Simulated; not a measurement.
# Ba2MnTeO6, PBE: a self-consistent calculation at fixed positions

Program: an electronic-structure code (development build), plane waves with its own PAW datasets. The cell is a slab in vacuum. It was generated, and needn't be a real material.

## Input

Lengths are in Å, energies in eV and positions fractional. Keys for the starting density, mixing and convergence are left out.

```yaml
crystal:
  lattice:
    - [5.630811, 0.0, 0.0]
    - [-2.544372, -4.860841, 0.0]
    - [0.0, 0.0, 20.72850435]
  atoms:
    - { symbol: Ba, position: [0.519699, 0.46263, 0.58178115] }
    - { symbol: Ba, position: [0.870749, 0.120848, 0.47057043] }
    - { symbol: Mn, position: [0.193644, 0.795469, 0.53097372] }
    - { symbol: Te, position: [0.529316, 0.439713, 0.41006335] }
    - { symbol: O, position: [0.985534, 0.968065, 0.58993665] }
    - { symbol: O, position: [0.372734, 0.156639, 0.45787015] }
    - { symbol: O, position: [0.384551, 0.613317, 0.46332164] }
    - { symbol: O, position: [0.011277, 0.43481, 0.58585539] }
    - { symbol: O, position: [0.537192, 0.95483, 0.58890301] }
    - { symbol: O, position: [0.832377, 0.620909, 0.45807561] }
kpoints:
  mp_grid: { grid: [4, 4, 1], shift: [0.0, 0.5, 0.0] }
magnetization:
  spin_polarized: true
scf:
  occupations: { method: fermi_dirac }
hamiltonian:
  pseudopotentials: { kind: paw }
  xc: pbe
efield:
  axis: 3
  dipole_correction: true
basis:
  ecutwfc: 420
```

## Result

- Free energy: -26180.5857 eV per cell, -2618.0586 eV per atom (its zero depends on the PAW datasets)
- Energy extrapolated to zero smearing: -26180.5363 eV per cell
- Valence electrons: 87
- k-points at the start of the run: 8
- Spin: collinear
- Total spin moment of the cell: about 3.0 μB

Electrons near each atom are the smooth valence density's integral over a sphere (radii in Å: Ba 1.40, Mn 1.40, Te 1.40, O 0.95). The spheres may overlap, only waves up to 11 Å⁻¹ are summed, and the values aren't ionic charges. The spin moments are the program's own, from other spheres that don't overlap.

| Atom | Electrons | Spin moment, μB |
|---|---|---|
| Ba 1 | 7.38 | 0.00 |
| Ba 2 | 7.42 | 0.01 |
| Mn 3 | 14.12 | 3.27 |
| Te 4 | 15.48 | 0.01 |
| O 5 | 5.38 | -0.38 |
| O 6 | 5.89 | 0.02 |
| O 7 | 5.73 | 0.01 |
| O 8 | 5.42 | -0.27 |
| O 9 | 5.43 | -0.25 |
| O 10 | 5.77 | 0.01 |

Long-wave Fourier components of the smooth valence density, as the integral over the cell of the density times exp(-iG·r), in electrons:

| h k l | d, Å | Re | Im |
|---|---|---|---|
| 0 0 1 | 20.729 | -78.5 | 2.53 |
| 0 0 2 | 10.364 | 56.1 | -3.75 |
| 0 0 3 | 6.910 | -27.5 | 2.82 |
| 0 0 4 | 5.182 | 1.53 | 0.21 |
| 1 0 0 | 4.989 | -9.45 | -5.63 |
| 0 1 0 | 4.861 | -9.03 | 5.03 |
| 1 0 1 | 4.850 | 10.0 | 13.9 |
| 1 0 -1 | 4.850 | 4.86 | -1.70 |
| 1 -1 0 | 4.753 | 5.02 | -10.6 |
| 0 1 1 | 4.732 | 2.79 | 1.79 |
| 0 1 -1 | 4.732 | 11.8 | -13.1 |
| 1 -1 1 | 4.633 | -7.13 | 2.04 |
| 1 -1 -1 | 4.633 | 0.66 | 17.3 |
| 1 0 2 | 4.495 | -7.22 | -20.4 |

This state isn't known to be the ground state.
